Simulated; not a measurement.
# Ca4SmZrS6, PBE: a self-consistent calculation at fixed positions

Program: an electronic-structure code (development build), plane waves with its own PAW datasets. The cell is a crystal's, with a point defect. It was generated, and needn't be a real material.

## Input

Lengths are in Å, energies in eV and positions fractional. Keys for the starting density, mixing and convergence are left out.

```yaml
crystal:
  lattice:
    - [6.798505, 0.014191, -0.018466]
    - [3.386947, -5.869898, 0.028967]
    - [2.315456, 0.048494, -6.84659]
  atoms:
    - { symbol: Ca, position: [0.05625, 0.988222, 0.002219] }
    - { symbol: Ca, position: [0.140777, 0.739081, 0.49514] }
    - { symbol: Ca, position: [0.894628, 0.250614, 0.482178] }
    - { symbol: Sm, position: [0.698022, 0.687646, 0.943034] }
    - { symbol: Zr, position: [0.344174, 0.321869, 0.005379] }
    - { symbol: Ca, position: [0.458701, 0.977819, 0.521511] }
    - { symbol: S, position: [0.924247, 0.65926, 0.213781] }
    - { symbol: S, position: [0.471682, 0.613381, 0.808564] }
    - { symbol: S, position: [0.046622, 0.367111, 0.750485] }
    - { symbol: S, position: [0.577431, 0.324874, 0.173491] }
    - { symbol: S, position: [0.242722, 0.023994, 0.235702] }
    - { symbol: S, position: [0.661918, 0.043106, 0.798914] }
kpoints:
  mp_grid: { grid: [3, 3, 3], shift: [0.0, 0.0, 0.5] }
magnetization:
  spin_polarized: false
scf:
  occupations: { method: fermi_dirac }
  lower_state_search: "off"
hamiltonian:
  pseudopotentials: { kind: paw }
  xc: pbe
basis:
  ecutwfc: 420
```

## Result

- Free energy: -25121.1421 eV per cell, -2093.4285 eV per atom (its zero depends on the PAW datasets)
- Energy extrapolated to zero smearing: -25120.7085 eV per cell
- Valence electrons: 104
- k-points at the start of the run: 14
- Spin: not polarised

Electrons near each atom are the smooth valence density's integral over a sphere (radii in Å: Ca 1.40, Sm 1.40, Zr 1.40, S 1.32). The spheres may overlap, only waves up to 11 Å⁻¹ are summed, and the values aren't ionic charges.

| Atom | Electrons |
|---|---|
| Ca 1 | 8.57 |
| Ca 2 | 8.46 |
| Ca 3 | 8.63 |
| Sm 4 | 14.17 |
| Zr 5 | 10.31 |
| Ca 6 | 8.46 |
| S 7 | 5.34 |
| S 8 | 5.57 |
| S 9 | 5.46 |
| S 10 | 5.45 |
| S 11 | 5.60 |
| S 12 | 5.67 |

Long-wave Fourier components of the smooth valence density, as its integral over the cell times exp(-iG·r), in electrons:

| h k l | d, Å | Re | Im |
|---|---|---|---|
| 0 0 1 | 6.840 | 13.7 | 4.46 |
| 0 1 0 | 5.877 | 4.21 | 2.53 |
| 1 1 0 | 5.644 | -5.50 | -6.60 |
| 1 0 0 | 5.643 | -0.56 | -0.17 |
| 1 0 1 | 5.145 | -14.6 | 0.19 |
| 1 1 1 | 5.103 | -3.83 | -1.75 |
| 0 1 -1 | 4.486 | -4.53 | 4.59 |
| 0 1 1 | 4.429 | -11.8 | -0.90 |
| 1 1 -1 | 3.860 | -9.23 | 7.51 |
| 1 0 -1 | 3.841 | -1.88 | 10.4 |
| 0 0 2 | 3.420 | 22.1 | 5.30 |
| 1 0 2 | 3.392 | -5.19 | -4.39 |
| 1 1 2 | 3.368 | 8.23 | -4.33 |
| 2 1 1 | 3.359 | 1.38 | -6.81 |

This state isn't known to be the ground state.
